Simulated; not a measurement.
# SmB6, PBE: a self-consistent calculation at fixed positions

Program: an electronic-structure code (development build), plane waves with its own PAW datasets. The cell matches entry 2104764 of the Crystallography Open Database, at 1.004 times its volume per atom.

## Input

Lengths are in Å, energies in eV and positions fractional. Keys for the starting density, mixing and convergence are left out.

```yaml
crystal:
  lattice:
    - [4.13887733, 0.0, 0.0]
    - [0.0, 4.13887733, 0.0]
    - [0.0, 0.0, 4.13887733]
  atoms:
    - { symbol: Sm, position: [0.5, 0.5, 0.5], spin: 5.0 }
    - { symbol: B, position: [0.0, 0.0, 0.2989], spin: 0.0 }
    - { symbol: B, position: [0.0, 0.0, 0.7011], spin: 0.0 }
    - { symbol: B, position: [0.2989, 0.0, 0.0], spin: 0.0 }
    - { symbol: B, position: [0.7011, 0.0, 0.0], spin: 0.0 }
    - { symbol: B, position: [0.0, 0.2989, 0.0], spin: 0.0 }
    - { symbol: B, position: [0.0, 0.7011, 0.0], spin: 0.0 }
kpoints:
  mp_grid: { grid: [4, 4, 4], shift: [0.5, 0.5, 0.5] }
magnetization:
  spin_polarized: true
scf:
  occupations: { method: fermi_dirac }
hamiltonian:
  pseudopotentials: { kind: paw }
  xc: pbe
basis:
  ecutwfc: 420
```

## Result

- Free energy: -9183.5607 eV per cell, -1311.9372 eV per atom (its zero depends on the PAW datasets)
- Energy extrapolated to zero smearing: -9183.4498 eV per cell
- Valence electrons: 34
- k-points at the start of the run: 32 (the crystal's symmetry wasn't imposed)
- Spin: collinear
- Total spin moment of the cell: about 5.7 μB

Electrons near each atom are the smooth valence density's integral over a sphere (radii in Å: Sm 1.40, B 1.15). The spheres may overlap, only waves up to 11 Å⁻¹ are summed, and the values aren't ionic charges. The spin moments are the program's own, from other spheres that don't overlap.

| Atom | Electrons | Spin moment, μB |
|---|---|---|
| Sm 1 | 13.70 | 5.57 |
| B 2 | 3.60 | 0.00 |
| B 3 | 3.60 | 0.00 |
| B 4 | 3.60 | 0.00 |
| B 5 | 3.60 | 0.00 |
| B 6 | 3.60 | 0.00 |
| B 7 | 3.60 | 0.00 |

Long-wave Fourier components of the smooth valence density, as its integral over the cell times exp(-iG·r), in electrons:

| h k l | d, Å | Re | Im |
|---|---|---|---|
| 0 0 1 | 4.139 | -4.25 | 0.00 |
| 0 1 0 | 4.139 | -4.25 | 0.00 |
| 1 0 0 | 4.139 | -4.25 | 0.00 |
| 0 1 1 | 2.927 | 9.59 | 0.00 |
| 0 1 -1 | 2.927 | 9.59 | 0.00 |
| 1 0 1 | 2.927 | 9.59 | 0.00 |
| 1 0 -1 | 2.927 | 9.59 | 0.00 |
| 1 1 0 | 2.927 | 9.59 | 0.00 |
| 1 -1 0 | 2.927 | 9.59 | 0.00 |
| 1 1 1 | 2.390 | -8.57 | 0.00 |
| 1 1 -1 | 2.390 | -8.57 | 0.00 |
| 1 -1 1 | 2.390 | -8.57 | 0.00 |
| 1 -1 -1 | 2.390 | -8.57 | 0.00 |
| 0 0 2 | 2.069 | 6.97 | 0.00 |

This state isn't known to be the ground state. An open f shell has many self-consistent states, and a run often ends in a higher one.
